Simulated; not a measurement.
# RbBH4, a composed functional: a self-consistent calculation at fixed positions

Program: an electronic-structure code (development build), plane waves with its own PAW datasets. The cell is strained, with displaced atoms. It was generated, and needn't be a real material.

## Input

Lengths are in Å, energies in eV and positions fractional. Keys for the starting density, mixing and convergence are left out.

```yaml
crystal:
  lattice:
    - [2.661513, 2.659188, -0.050465]
    - [2.558444, -2.55143, -0.014136]
    - [0.047053, 0.027664, -3.726171]
  atoms:
    - { symbol: Rb, position: [0.008465, 0.01397, 0.975143] }
    - { symbol: B, position: [0.491117, 0.516433, 0.507738] }
    - { symbol: H, position: [0.490758, 0.234044, 0.678527] }
    - { symbol: H, position: [0.509536, 0.745687, 0.675756] }
    - { symbol: H, position: [0.230294, 0.514058, 0.314351] }
    - { symbol: H, position: [0.729829, 0.47232, 0.314846] }
kpoints:
  mp_grid: { grid: [3, 4, 3], shift: [0, 0, 0] }
magnetization:
  spin_polarized: false
scf:
  occupations: { method: cold, width: 0.0512 }
hamiltonian:
  pseudopotentials: { kind: paw }
  xc: { preset: r2scan0, exx: 0.069 }
basis:
  ecutwfc: 500
```

## Result

The hybrid ran on the mesh above. Its free energy and density were then corrected to a 5×5×5 mesh, by adding the change that an r2SCAN run showed between the two meshes.

- Free energy: -3499.0389 eV per cell, -583.1731 eV per atom (its zero depends on the PAW datasets)
- Valence electrons: 16
- k-points at the start of the run: 19
- Spin: not polarised

Electrons near each atom are the smooth valence density's integral over a sphere (radii in Å: Rb 1.40, B 1.15, H 0.66). The spheres may overlap, only waves up to 11 Å⁻¹ are summed, and the values aren't ionic charges.

| Atom | Electrons |
|---|---|
| Rb 1 | 7.59 |
| B 2 | 3.96 |
| H 3 | 0.84 |
| H 4 | 0.95 |
| H 5 | 0.80 |
| H 6 | 0.87 |

Long-wave Fourier components of the smooth valence density, as its integral over the cell times exp(-iG·r), in electrons:

| h k l | d, Å | Re | Im |
|---|---|---|---|
| 1 0 0 | 3.761 | 1.69 | -0.39 |
| 0 0 1 | 3.725 | 1.88 | 0.88 |
| 0 1 0 | 3.613 | 1.66 | -0.32 |
| 1 0 1 | 2.684 | 5.38 | -0.85 |
| 1 0 -1 | 2.611 | 5.06 | 0.60 |
| 1 1 0 | 2.608 | 4.64 | -0.51 |
| 1 -1 0 | 2.603 | 4.47 | 0.27 |
| 0 1 1 | 2.603 | 4.99 | 1.29 |
| 0 1 -1 | 2.584 | 4.92 | -2.09 |
| 1 1 1 | 2.161 | 1.65 | -0.08 |
| 1 -1 1 | 2.148 | 1.58 | 0.51 |
| 1 -1 -1 | 2.120 | 1.64 | -0.57 |
| 1 1 -1 | 2.112 | 1.41 | -0.41 |
| 2 0 0 | 1.881 | 1.91 | -0.35 |

This state isn't known to be the ground state.
